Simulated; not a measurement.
# AuF5Cu, a composed functional: a self-consistent calculation at fixed positions

Program: an electronic-structure code (development build), plane waves with its own PAW datasets. The cell is strained, with displaced atoms. It was generated, and needn't be a real material.

## Input

Lengths are in Å, energies in eV and positions fractional. Keys for the starting density, mixing and convergence are left out.

```yaml
crystal:
  lattice:
    - [5.495542, 0.013833, -0.014563]
    - [0.044356, 4.995033, 0.000223]
    - [-0.57304, -1.122059, 3.468018]
  atoms:
    - { symbol: Au, position: [0.011669, 0.971285, 0.964909] }
    - { symbol: F, position: [0.148713, 0.258642, 0.813158] }
    - { symbol: F, position: [0.867984, 0.723977, 0.210975] }
    - { symbol: F, position: [0.479923, 0.501505, 0.495397] }
    - { symbol: F, position: [0.700586, 0.139795, 0.90527] }
    - { symbol: F, position: [0.318634, 0.86596, 0.133846] }
    - { symbol: Cu, position: [0.484129, 0.491668, 0.028428] }
kpoints:
  mp_grid: { grid: [4, 4, 5], shift: [0.5, 0.5, 0.5] }
magnetization:
  spin_polarized: false
scf:
  occupations: { method: fermi_dirac, width: 0.0398 }
  lower_state_search: "off"
hamiltonian:
  pseudopotentials: { kind: paw }
  xc:
    exchange: { pbe: { weight: 1.0, kappa: 1.173, mu: 0.2683 } }
    correlation: pbe
basis:
  ecutwfc: 420
```

## Result

- Free energy: -23955.0872 eV per cell, -3422.1553 eV per atom (its zero depends on the PAW datasets)
- Energy extrapolated to zero smearing: -23955.0797 eV per cell
- Valence electrons: 73
- k-points at the start of the run: 40
- Spin: not polarised

Electrons near each atom are the smooth valence density's integral over a sphere (radii in Å: Au 1.40, F 0.96, Cu 1.40). The spheres may overlap, only waves up to 11 Å⁻¹ are summed, and the values aren't ionic charges.

| Atom | Electrons |
|---|---|
| Au 1 | 18.46 |
| F 2 | 6.74 |
| F 3 | 6.69 |
| F 4 | 6.78 |
| F 5 | 6.74 |
| F 6 | 6.79 |
| Cu 7 | 19.05 |

Long-wave Fourier components of the smooth valence density, as its integral over the cell times exp(-iG·r), in electrons:

| h k l | d, Å | Re | Im |
|---|---|---|---|
| 1 0 0 | 5.422 | -4.06 | -3.79 |
| 0 1 0 | 4.753 | -1.15 | 1.67 |
| 1 -1 0 | 3.646 | 31.2 | -2.21 |
| 1 1 0 | 3.506 | 29.4 | 3.95 |
| 0 0 1 | 3.467 | 33.9 | -1.45 |
| 0 1 -1 | 3.330 | -7.52 | -5.64 |
| 1 0 -1 | 3.164 | 0.79 | -6.83 |
| 1 1 -1 | 3.017 | 21.3 | 2.67 |
| 1 0 1 | 2.726 | 2.32 | 3.87 |
| 2 0 0 | 2.711 | 19.5 | 3.56 |
| 1 -1 1 | 2.688 | 5.01 | -0.58 |
| 0 1 1 | 2.463 | 18.5 | 3.87 |
| 2 -1 0 | 2.396 | 1.07 | -7.67 |
| 0 2 0 | 2.376 | 15.4 | 3.51 |

This state isn't known to be the ground state.
